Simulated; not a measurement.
# Nb3O3CdCo3N, a composed functional: a self-consistent calculation at fixed positions

Program: an electronic-structure code (development build), plane waves with its own PAW datasets. The cell is a stack of two films. It was generated, and needn't be a real material.

## Input

Lengths are in Å, energies in eV and positions fractional. Keys for the starting density, mixing and convergence are left out.

```yaml
crystal:
  lattice:
    - [4.197839, -0.054572, -0.012553]
    - [-0.054572, 4.131482, -0.054936]
    - [-0.025885, -0.113279, 8.482377]
  atoms:
    - { symbol: Nb, position: [0.615433, 0.672784, 0.424555], spin: 1.0 }
    - { symbol: Nb, position: [0.069335, 0.188696, 0.414112], spin: 1.0 }
    - { symbol: Nb, position: [0.110084, 0.613324, 0.127485], spin: 1.0 }
    - { symbol: O, position: [0.628271, 0.661323, 0.160217] }
    - { symbol: O, position: [0.603027, 0.153202, 0.409656] }
    - { symbol: O, position: [0.120402, 0.113693, 0.116563] }
    - { symbol: Cd, position: [0.759558, 0.212206, 0.701397] }
    - { symbol: Co, position: [0.355315, 0.628184, 0.65981], spin: 3.0 }
    - { symbol: Co, position: [0.844703, 0.596522, 0.866092], spin: 3.0 }
    - { symbol: Co, position: [0.30746, 0.15583, 0.869898], spin: 3.0 }
    - { symbol: "N", position: [0.35387, 0.660541, 0.858778] }
kpoints:
  mp_grid: { grid: [4, 4, 2], shift: [0.0, 0.0, 0.0] }
magnetization:
  spin_polarized: true
scf:
  occupations: { method: cold, width: 0.2513 }
hamiltonian:
  pseudopotentials: { kind: paw }
  xc:
    exchange: { pbe: { weight: 1.0, kappa: 1.203, mu: 0.2652 } }
    correlation: pbe
total_charge: -2
basis:
  ecutwfc: 420
```

## Result

- Free energy: -39576.6649 eV per cell, -3597.8786 eV per atom (its zero depends on the PAW datasets)
- Energy extrapolated to zero smearing: -39576.6750 eV per cell
- Valence electrons: 135
- k-points at the start of the run: 20
- Spin: collinear
- Total spin moment of the cell: about 1.8 μB

Electrons near each atom are the smooth valence density's integral over a sphere (radii in Å: Nb 1.40, O 0.95, Cd 1.40, Co 1.39, N 1.02). The spheres may overlap, only waves up to 11 Å⁻¹ are summed, and the values aren't ionic charges. The spin moments are the program's own, from other spheres that don't overlap.

| Atom | Electrons | Spin moment, μB |
|---|---|---|
| Nb 1 | 11.88 | -0.01 |
| Nb 2 | 11.70 | 0.01 |
| Nb 3 | 11.64 | -0.04 |
| O 4 | 5.74 | 0.00 |
| O 5 | 5.91 | 0.00 |
| O 6 | 5.74 | 0.01 |
| Cd 7 | 19.45 | 0.00 |
| Co 8 | 17.73 | 0.07 |
| Co 9 | 17.25 | 0.58 |
| Co 10 | 16.86 | 1.22 |
| N 11 | 5.08 | 0.04 |

Long-wave Fourier components of the smooth valence density, as its integral over the cell times exp(-iG·r), in electrons:

| h k l | d, Å | Re | Im |
|---|---|---|---|
| 0 0 1 | 8.480 | 0.59 | 27.7 |
| 0 0 2 | 4.240 | -12.8 | 11.7 |
| 1 0 0 | 4.197 | -2.77 | -0.37 |
| 0 1 0 | 4.129 | -15.8 | -3.06 |
| 1 0 -1 | 3.771 | 15.1 | -1.36 |
| 0 1 -1 | 3.752 | -12.3 | 11.7 |
| 1 0 1 | 3.752 | 9.48 | -19.4 |
| 0 1 1 | 3.674 | 4.26 | -0.86 |
| 0 1 -2 | 2.999 | -6.06 | -3.57 |
| 1 0 -2 | 2.993 | 7.83 | -5.72 |
| 1 -1 0 | 2.983 | 0.64 | 2.87 |
| 1 0 2 | 2.973 | -2.70 | -5.81 |
| 0 1 2 | 2.919 | 13.9 | 9.83 |
| 1 1 0 | 2.905 | 1.37 | -14.7 |

This state isn't known to be the ground state.
